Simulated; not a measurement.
# LuZn2, HSE06: a self-consistent calculation at fixed positions

Program: an electronic-structure code (development build), plane waves with its own PAW datasets. The cell is a known structure type with other elements put in, at an estimated volume. It was generated, and needn't be a real material.

## Input

Lengths are in Å, energies in eV and positions fractional. Keys for the starting density, mixing and convergence are left out.

```yaml
crystal:
  lattice:
    - [4.069242, 0.0, 0.0]
    - [-2.034621, 3.52407, 0.0]
    - [0.0, 0.0, 4.040176]
  atoms:
    - { symbol: Lu, position: [0.0, 0.0, 0.0] }
    - { symbol: Zn, position: [0.3333, 0.6667, 0.5] }
    - { symbol: Zn, position: [0.6666, 0.3333, 0.5] }
kpoints:
  mp_grid: { grid: [3, 3, 3], shift: [0, 0, 0] }
magnetization:
  spin_polarized: false
scf:
  occupations: { method: fermi_dirac }
hamiltonian:
  pseudopotentials: { kind: paw }
  xc: hse06
basis:
  ecutwfc: 420
```

## Result

The hybrid ran on the mesh above. Its free energy and density were then corrected to a 5×5×5 mesh, by adding the change that a PBE run showed between the two meshes.

- Free energy: -21370.7215 eV per cell, -7123.5738 eV per atom (its zero depends on the PAW datasets)
- Valence electrons: 49
- k-points at the start of the run: 8
- Spin: not polarised

Electrons near each atom are the smooth valence density's integral over a sphere (radii in Å: Lu 1.40, Zn 1.40). The spheres may overlap, only waves up to 11 Å⁻¹ are summed, and the values aren't ionic charges.

| Atom | Electrons |
|---|---|
| Lu 1 | 22.77 |
| Zn 2 | 11.55 |
| Zn 3 | 11.55 |

Long-wave Fourier components of the smooth valence density, as the integral over the cell of the density times exp(-iG·r), in electrons:

| h k l | d, Å | Re | Im |
|---|---|---|---|
| 0 0 1 | 4.040 | 0.30 | 0.00 |
| 0 1 0 | 3.524 | 9.44 | 0.00 |
| 1 0 0 | 3.524 | 9.43 | 0.00 |
| 1 -1 0 | 3.524 | 9.43 | 0.00 |
| 0 1 1 | 2.656 | 23.7 | 0.00 |
| 0 1 -1 | 2.656 | 23.7 | 0.00 |
| 1 0 1 | 2.656 | 23.7 | 0.00 |
| 1 0 -1 | 2.656 | 23.7 | 0.00 |
| 1 -1 1 | 2.656 | 23.7 | 0.00 |
| 1 -1 -1 | 2.656 | 23.7 | 0.00 |
| 1 1 0 | 2.035 | 25.7 | 0.00 |
| 1 -2 0 | 2.035 | 25.7 | 0.00 |
| 2 -1 0 | 2.035 | 25.7 | 0.01 |
| 0 0 2 | 2.020 | 25.6 | 0.00 |

This state isn't known to be the ground state.
